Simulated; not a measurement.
# Ca4Al8, PBE: a self-consistent calculation at fixed positions

Program: an electronic-structure code (development build), plane waves with its own PAW datasets. The cell is strained, with displaced atoms. It was generated, and needn't be a real material.

## Input

Lengths are in Å, energies in eV and positions fractional. Keys for the starting density, mixing and convergence are left out.

```yaml
crystal:
  lattice:
    - [-3.873372, 0.025558, 3.806717]
    - [3.896258, -0.021804, 3.829604]
    - [-0.047362, 7.929061, 0.003754]
  atoms:
    - { symbol: Ca, position: [0.9807, 0.233132, 0.142661] }
    - { symbol: Ca, position: [0.517583, 0.74279, 0.608594] }
    - { symbol: Ca, position: [0.973275, 0.722998, 0.907868] }
    - { symbol: Ca, position: [0.524981, 0.263479, 0.378306] }
    - { symbol: Al, position: [0.987412, 0.002907, 0.473636] }
    - { symbol: Al, position: [0.517797, 0.533515, 0.968523] }
    - { symbol: Al, position: [0.236517, 0.281076, 0.788734] }
    - { symbol: Al, position: [0.739712, 0.727785, 0.226449] }
    - { symbol: Al, position: [0.218368, 0.811301, 0.251025] }
    - { symbol: Al, position: [0.736274, 0.248437, 0.731907] }
    - { symbol: Al, position: [0.008313, 0.54917, 0.519274] }
    - { symbol: Al, position: [0.524198, 0.936749, 0.01442] }
kpoints:
  mp_grid: { grid: [4, 4, 3], shift: [0.5, 0.0, 0.5] }
magnetization:
  spin_polarized: false
scf:
  occupations: { method: fermi_dirac }
  lower_state_search: "off"
hamiltonian:
  pseudopotentials: { kind: paw }
  xc: pbe
basis:
  ecutwfc: 420
```

## Result

- Free energy: -11567.6422 eV per cell, -963.9702 eV per atom (its zero depends on the PAW datasets)
- Energy extrapolated to zero smearing: -11567.5454 eV per cell
- Valence electrons: 64
- k-points at the start of the run: 24
- Spin: not polarised

Electrons near each atom are the smooth valence density's integral over a sphere (radii in Å: Ca 1.40, Al 1.40). The spheres may overlap, only waves up to 11 Å⁻¹ are summed, and the values aren't ionic charges.

| Atom | Electrons |
|---|---|
| Ca 1 | 8.64 |
| Ca 2 | 8.61 |
| Ca 3 | 8.71 |
| Ca 4 | 8.59 |
| Al 5 | 2.27 |
| Al 6 | 2.43 |
| Al 7 | 2.10 |
| Al 8 | 2.38 |
| Al 9 | 2.30 |
| Al 10 | 2.13 |
| Al 11 | 2.16 |
| Al 12 | 2.42 |

Long-wave Fourier components of the smooth valence density, as the integral over the cell of the density times exp(-iG·r), in electrons:

| h k l | d, Å | Re | Im |
|---|---|---|---|
| 0 0 1 | 7.929 | 0.35 | -2.57 |
| 0 1 0 | 5.462 | -1.48 | 1.63 |
| 1 0 0 | 5.430 | 0.29 | 5.13 |
| 0 1 -1 | 4.514 | 13.7 | 4.29 |
| 1 0 1 | 4.499 | 16.1 | -1.63 |
| 0 1 1 | 4.482 | -13.9 | -0.98 |
| 1 0 -1 | 4.461 | 15.4 | 1.99 |
| 0 0 2 | 3.964 | 3.03 | 0.06 |
| 1 -1 0 | 3.885 | 0.86 | -0.01 |
| 1 1 0 | 3.818 | 0.48 | -0.80 |
| 1 -1 1 | 3.505 | -0.52 | -0.09 |
| 1 -1 -1 | 3.472 | 0.64 | -1.61 |
| 1 1 1 | 3.441 | -2.57 | -2.82 |
| 1 1 -1 | 3.439 | -1.77 | 4.21 |

This state isn't known to be the ground state.
